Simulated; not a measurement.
# V2O2, PBE: a self-consistent calculation at fixed positions

Program: an electronic-structure code (development build), plane waves with its own PAW datasets. The cell is a known structure type with other elements put in, at an estimated volume. It was generated, and needn't be a real material.

## Input

Lengths are in Å, energies in eV and positions fractional. Keys for the starting density, mixing and convergence are left out.

```yaml
crystal:
  lattice:
    - [2.18265542, 2.18265542, 0.0]
    - [-2.18265542, 2.18265542, 0.0]
    - [0.0, 0.0, 4.36531084]
  atoms:
    - { symbol: V, position: [0.0, 0.0, 0.0], spin: 3.0 }
    - { symbol: V, position: [0.5, 0.5, 0.5], spin: 3.0 }
    - { symbol: O, position: [0.0, 0.0, 0.5] }
    - { symbol: O, position: [0.5, 0.5, 0.0] }
kpoints:
  mp_grid: { grid: [6, 6, 4], shift: [0.5, 0.5, 0.0] }
magnetization:
  spin_polarized: true
scf:
  occupations: { method: fermi_dirac, width: 0.0276 }
hamiltonian:
  pseudopotentials: { kind: paw }
  xc: pbe
basis:
  ecutwfc: 420
```

## Result

- Free energy: -6961.0214 eV per cell, -1740.2554 eV per atom (its zero depends on the PAW datasets)
- Energy extrapolated to zero smearing: -6961.0201 eV per cell
- Valence electrons: 38
- k-points at the start of the run: 72 (the crystal's symmetry wasn't imposed)
- Spin: collinear
- Total spin moment of the cell: about 0.0 μB

Electrons near each atom are the smooth valence density's integral over a sphere (radii in Å: V 1.40, O 0.95). The spheres may overlap, only waves up to 11 Å⁻¹ are summed, and the values aren't ionic charges. The spin moments are the program's own, from other spheres that don't overlap.

| Atom | Electrons | Spin moment, μB |
|---|---|---|
| V 1 | 12.28 | -1.89 |
| V 2 | 12.28 | 1.89 |
| O 3 | 5.71 | 0.02 |
| O 4 | 5.71 | -0.02 |

Long-wave Fourier components of the smooth valence density, as its integral over the cell times exp(-iG·r), in electrons:

| h k l | d, Å | Re | Im |
|---|---|---|---|
| 0 1 1 | 2.520 | 6.84 | 0.00 |
| 0 1 -1 | 2.520 | 6.84 | 0.00 |
| 1 0 1 | 2.520 | 6.84 | 0.00 |
| 1 0 -1 | 2.520 | 6.84 | 0.00 |
| 0 0 2 | 2.183 | 19.5 | 0.00 |
| 1 1 0 | 2.183 | 19.5 | 0.00 |
| 1 -1 0 | 2.183 | 19.5 | 0.00 |
| 0 2 0 | 1.543 | 11.8 | 0.00 |
| 1 1 2 | 1.543 | 11.8 | 0.00 |
| 1 1 -2 | 1.543 | 11.8 | 0.00 |
| 1 -1 2 | 1.543 | 11.8 | 0.00 |
| 1 -1 -2 | 1.543 | 11.8 | 0.00 |
| 2 0 0 | 1.543 | 11.8 | 0.00 |
| 0 1 3 | 1.316 | 3.16 | 0.00 |

This state isn't known to be the ground state.
